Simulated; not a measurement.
# Rh2SmGe2, revPBE: a self-consistent calculation at fixed positions

Program: an electronic-structure code (development build), plane waves with its own PAW datasets. The cell matches entry 1538020 of the Crystallography Open Database, at 1.034 times its volume per atom.

## Input

Lengths are in Å, energies in eV and positions fractional. Keys for the starting density, mixing and convergence are left out.

```yaml
crystal:
  lattice:
    - [-2.08597897, 2.08597897, 5.21115474]
    - [2.08597897, -2.08597897, 5.21115474]
    - [2.08597897, 2.08597897, -5.21115474]
  atoms:
    - { symbol: Rh, position: [0.75, 0.25, 0.5] }
    - { symbol: Rh, position: [0.25, 0.75, 0.5] }
    - { symbol: Sm, position: [0.0, 0.0, 0.0] }
    - { symbol: Ge, position: [0.375, 0.375, 0.0] }
    - { symbol: Ge, position: [0.625, 0.625, 0.0] }
kpoints:
  mp_grid: { grid: [5, 5, 6], shift: [0.0, 0.0, 0.5] }
magnetization:
  spin_polarized: false
scf:
  occupations: { method: fermi_dirac }
  lower_state_search: "off"
hamiltonian:
  pseudopotentials: { kind: paw }
  xc: revpbe
basis:
  ecutwfc: 420
```

## Result

- Free energy: -29666.3557 eV per cell, -5933.2711 eV per atom (its zero depends on the PAW datasets)
- Energy extrapolated to zero smearing: -29665.9268 eV per cell
- Valence electrons: 78
- k-points at the start of the run: 45
- Spin: not polarised

Electrons near each atom are the smooth valence density's integral over a sphere (radii in Å: Rh 1.40, Sm 1.40, Ge 1.40). The spheres may overlap, only waves up to 11 Å⁻¹ are summed, and the values aren't ionic charges.

| Atom | Electrons |
|---|---|
| Rh 1 | 16.47 |
| Rh 2 | 16.47 |
| Sm 3 | 13.67 |
| Ge 4 | 13.39 |
| Ge 5 | 13.39 |

Long-wave Fourier components of the smooth valence density, as its integral over the cell times exp(-iG·r), in electrons:

| h k l | d, Å | Re | Im |
|---|---|---|---|
| 1 1 -1 | 5.211 | -16.3 | 0.00 |
| 0 1 0 | 3.873 | -4.82 | 0.00 |
| 0 1 -1 | 3.873 | -4.82 | 0.00 |
| 1 0 0 | 3.873 | -4.82 | 0.00 |
| 1 0 -1 | 3.873 | -4.82 | 0.00 |
| 0 0 1 | 2.950 | 6.46 | 0.00 |
| 1 -1 0 | 2.950 | 6.46 | 0.00 |
| 1 2 -2 | 2.670 | 20.4 | 0.00 |
| 1 2 -1 | 2.670 | 20.4 | 0.00 |
| 2 1 -2 | 2.670 | 20.4 | 0.00 |
| 2 1 -1 | 2.670 | 20.4 | 0.00 |
| 2 2 -2 | 2.606 | 8.27 | 0.00 |
| 0 2 -1 | 2.567 | 25.7 | 0.00 |
| 1 1 0 | 2.567 | 25.7 | 0.00 |

This state isn't known to be the ground state.
